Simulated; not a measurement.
# Ce4Sb4Au4, PBE +U: a self-consistent calculation at fixed positions

Program: an electronic-structure code (development build), plane waves with its own PAW datasets. The cell is a slab in vacuum. It was generated, and needn't be a real material.

## Input

Lengths are in Å, energies in eV and positions fractional. Keys for the starting density, mixing and convergence are left out.

```yaml
crystal:
  lattice:
    - [4.635881, 0.0, 0.0]
    - [-2.367834, -3.987453, 0.0]
    - [0.0, 0.0, 31.69637015]
  atoms:
    - { symbol: Ce, position: [0.055973, 0.995404, 0.26816951] }
    - { symbol: Ce, position: [0.982477, 0.946815, 0.53696131] }
    - { symbol: Sb, position: [0.657002, 0.294611, 0.33225321] }
    - { symbol: Sb, position: [0.371764, 0.667325, 0.5944624] }
    - { symbol: Sb, position: [0.680379, 0.332335, 0.48298774] }
    - { symbol: Sb, position: [0.34747, 0.645875, 0.73183049] }
    - { symbol: Au, position: [0.360824, 0.67371, 0.36061905] }
    - { symbol: Au, position: [0.682821, 0.359818, 0.62061257] }
    - { symbol: Au, position: [0.306288, 0.675369, 0.45013986] }
    - { symbol: Au, position: [0.693382, 0.317922, 0.71920449] }
    - { symbol: Ce, position: [0.016993, 0.994063, 0.39640372] }
    - { symbol: Ce, position: [0.955374, 0.952954, 0.65657268] }
kpoints:
  mp_grid: { grid: [5, 5, 1], shift: [0.5, 0.5, 0.0] }
magnetization:
  spin_polarized: false
scf:
  occupations: { method: cold, width: 0.1481 }
hamiltonian:
  pseudopotentials: { kind: paw }
  xc: pbe
  hubbard:
    projectors: all-electron-ortho-atomic
    sites: [{ species: Ce, l: f, u_eff: 2.96 }]
efield:
  axis: 3
  dipole_correction: true
basis:
  ecutwfc: 420
```

## Result

- Free energy: -104837.4512 eV per cell, -8736.4543 eV per atom (its zero depends on the PAW datasets)
- Energy extrapolated to zero smearing: -104837.4323 eV per cell
- Valence electrons: 184
- k-points at the start of the run: 13
- Spin: not polarised

Electrons near each atom are the smooth valence density's integral over a sphere (radii in Å: Ce 1.40, Sb 1.40, Au 1.40). The spheres may overlap, only waves up to 11 Å⁻¹ are summed, and the values aren't ionic charges.

| Atom | Electrons |
|---|---|
| Ce 1 | 9.24 |
| Ce 2 | 9.31 |
| Sb 3 | 13.25 |
| Sb 4 | 13.32 |
| Sb 5 | 13.22 |
| Sb 6 | 13.12 |
| Au 7 | 18.05 |
| Au 8 | 18.09 |
| Au 9 | 17.90 |
| Au 10 | 17.91 |
| Ce 11 | 9.35 |
| Ce 12 | 9.38 |

Eigenvalues of the Hubbard occupation matrices (for one spin):

- Ce 1 4f: 0.00 0.00 0.00 0.00 0.00 0.01 0.62
- Ce 2 4f: 0.00 0.01 0.01 0.01 0.02 0.02 0.47
- Ce 11 4f: 0.01 0.01 0.01 0.02 0.02 0.02 0.42
- Ce 12 4f: 0.01 0.02 0.02 0.03 0.04 0.06 0.30

Long-wave Fourier components of the smooth valence density, as the integral over the cell of the density times exp(-iG·r), in electrons:

| h k l | d, Å | Re | Im |
|---|---|---|---|
| 0 0 1 | 31.696 | -113 | 13.4 |
| 0 0 2 | 15.848 | -8.74 | 0.41 |
| 0 0 3 | 10.566 | 45.5 | -19.5 |
| 0 0 4 | 7.924 | -8.29 | 10.8 |
| 0 0 5 | 6.339 | -8.77 | 8.77 |
| 0 0 6 | 5.283 | -7.40 | 2.20 |
| 0 0 7 | 4.528 | 1.66 | -37.4 |
| 1 -1 0 | 4.030 | -25.5 | -0.58 |
| 1 -1 1 | 3.998 | 21.3 | -9.81 |
| 1 -1 -1 | 3.998 | 10.7 | 6.69 |
| 0 1 0 | 3.987 | -22.6 | 4.19 |
| 1 0 0 | 3.986 | -23.6 | 3.88 |
| 0 0 8 | 3.962 | 26.7 | 47.3 |
| 0 1 1 | 3.956 | 22.8 | -22.6 |

This state isn't known to be the ground state. Spin polarisation was switched off, and a magnetic state may lie much lower.
